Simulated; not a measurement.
# Rb6F24Au6, BLYP: a self-consistent calculation at fixed positions

Program: an electronic-structure code (development build), plane waves with its own PAW datasets. The cell is a slab in vacuum. It was generated, and needn't be a real material.

## Input

Lengths are in Å, energies in eV and positions fractional. Keys for the starting density, mixing and convergence are left out.

```yaml
crystal:
  lattice:
    - [6.190442, 0.0, 0.0]
    - [3.057831, -6.728251, 0.0]
    - [0.0, 0.0, 25.159841]
  atoms:
    - { symbol: Rb, position: [0.124681, 0.758755, 0.13596] }
    - { symbol: Rb, position: [0.898301, 0.183872, 0.353203] }
    - { symbol: Rb, position: [0.684407, 0.617781, 0.572723] }
    - { symbol: Rb, position: [0.725266, 0.550441, 0.025732] }
    - { symbol: Rb, position: [0.510213, 0.976567, 0.246605] }
    - { symbol: Rb, position: [0.289159, 0.400627, 0.463684] }
    - { symbol: F, position: [0.637346, 0.040492, 0.141389] }
    - { symbol: F, position: [0.429041, 0.460853, 0.359917] }
    - { symbol: F, position: [0.211032, 0.887084, 0.579505] }
    - { symbol: F, position: [0.090921, 0.11574, 0.180844] }
    - { symbol: F, position: [0.885967, 0.531629, 0.399297] }
    - { symbol: F, position: [0.66231, 0.963809, 0.621564] }
    - { symbol: F, position: [0.376746, 0.895829, 0.071822] }
    - { symbol: F, position: [0.167395, 0.337686, 0.290391] }
    - { symbol: F, position: [0.953852, 0.752537, 0.507155] }
    - { symbol: F, position: [0.924278, 0.830907, 0.03228] }
    - { symbol: F, position: [0.710001, 0.2479, 0.251373] }
    - { symbol: F, position: [0.489114, 0.674662, 0.469673] }
    - { symbol: F, position: [0.524464, 0.625023, 0.199652] }
    - { symbol: F, position: [0.302749, 0.052328, 0.419132] }
    - { symbol: F, position: [0.084941, 0.484277, 0.638304] }
    - { symbol: F, position: [0.199936, 0.267243, 0.020683] }
    - { symbol: F, position: [0.982675, 0.697505, 0.237293] }
    - { symbol: F, position: [0.761146, 0.129927, 0.455591] }
    - { symbol: F, position: [0.919104, 0.489601, 0.129431] }
    - { symbol: F, position: [0.694867, 0.921367, 0.348252] }
    - { symbol: F, position: [0.476376, 0.347765, 0.565329] }
    - { symbol: F, position: [0.452489, 0.406532, 0.089365] }
    - { symbol: F, position: [0.242204, 0.836561, 0.308504] }
    - { symbol: F, position: [0.017065, 0.262508, 0.527065] }
    - { symbol: Au, position: [0.415404, 0.161305, 0.081084] }
    - { symbol: Au, position: [0.202126, 0.584595, 0.299408] }
    - { symbol: Au, position: [0.978653, 0.015689, 0.518418] }
    - { symbol: Au, position: [0.8097, 0.366186, 0.189917] }
    - { symbol: Au, position: [0.601218, 0.791933, 0.408926] }
    - { symbol: Au, position: [0.376716, 0.225009, 0.626748] }
kpoints:
  mp_grid: { grid: [3, 3, 1], shift: [0.0, 0.0, 0.0] }
magnetization:
  spin_polarized: false
scf:
  occupations: { method: fermi_dirac }
  lower_state_search: "off"
hamiltonian:
  pseudopotentials: { kind: paw }
  xc: blyp
basis:
  ecutwfc: 420
```

## Result

- Free energy: -118189.9566 eV per cell, -3283.0543 eV per atom (its zero depends on the PAW datasets)
- Energy extrapolated to zero smearing: -118189.8043 eV per cell
- Valence electrons: 336
- k-points at the start of the run: 5
- Spin: not polarised

Electrons near each atom are the smooth valence density's integral over a sphere (radii in Å: Rb 1.40, F 0.96, Au 1.40). The spheres may overlap, only waves up to 11 Å⁻¹ are summed, and the values aren't ionic charges.

| Atom | Electrons |
|---|---|
| Rb 1 | 7.48 |
| Rb 2 | 7.48 |
| Rb 3 | 7.46 |
| Rb 4 | 7.44 |
| Rb 5 | 7.47 |
| Rb 6 | 7.48 |
| F 7 | 6.65 |
| F 8 | 6.64 |
| F 9 | 6.61 |
| F 10 | 6.66 |
| F 11 | 6.64 |
| F 12 | 6.62 |
| F 13 | 6.62 |
| F 14 | 6.68 |
| F 15 | 6.64 |
| F 16 | 6.50 |
| F 17 | 6.66 |
| F 18 | 6.64 |
| F 19 | 6.65 |
| F 20 | 6.63 |
| F 21 | 6.61 |
| F 22 | 6.65 |
| F 23 | 6.64 |
| F 24 | 6.64 |
| F 25 | 6.64 |
| F 26 | 6.65 |
| F 27 | 6.62 |
| F 28 | 6.68 |
| F 29 | 6.66 |
| F 30 | 6.67 |
| Au 31 | 17.93 |
| Au 32 | 17.94 |
| Au 33 | 17.84 |
| Au 34 | 17.89 |
| Au 35 | 17.78 |
| Au 36 | 17.67 |

Long-wave Fourier components of the smooth valence density, as its integral over the cell times exp(-iG·r), in electrons:

| h k l | d, Å | Re | Im |
|---|---|---|---|
| 0 0 1 | 25.160 | -70.4 | -125 |
| 0 0 2 | 12.580 | 34.4 | -57.4 |
| 0 0 3 | 8.387 | -5.02 | -0.68 |
| 0 1 0 | 6.728 | 0.95 | -16.5 |
| 0 1 1 | 6.500 | -2.75 | 2.07 |
| 0 1 -1 | 6.500 | -19.4 | -25.9 |
| 0 0 4 | 6.290 | -17.8 | -31.7 |
| 0 1 2 | 5.933 | -12.5 | -5.46 |
| 0 1 -2 | 5.933 | 66.8 | 7.04 |
| 1 0 0 | 5.636 | -8.74 | -7.75 |
| 1 1 0 | 5.612 | -23.7 | 10.2 |
| 1 0 1 | 5.499 | 1.06 | -2.05 |
| 1 0 -1 | 5.499 | -13.9 | 0.60 |
| 1 1 1 | 5.477 | -19.1 | -15.3 |

This state isn't known to be the ground state.
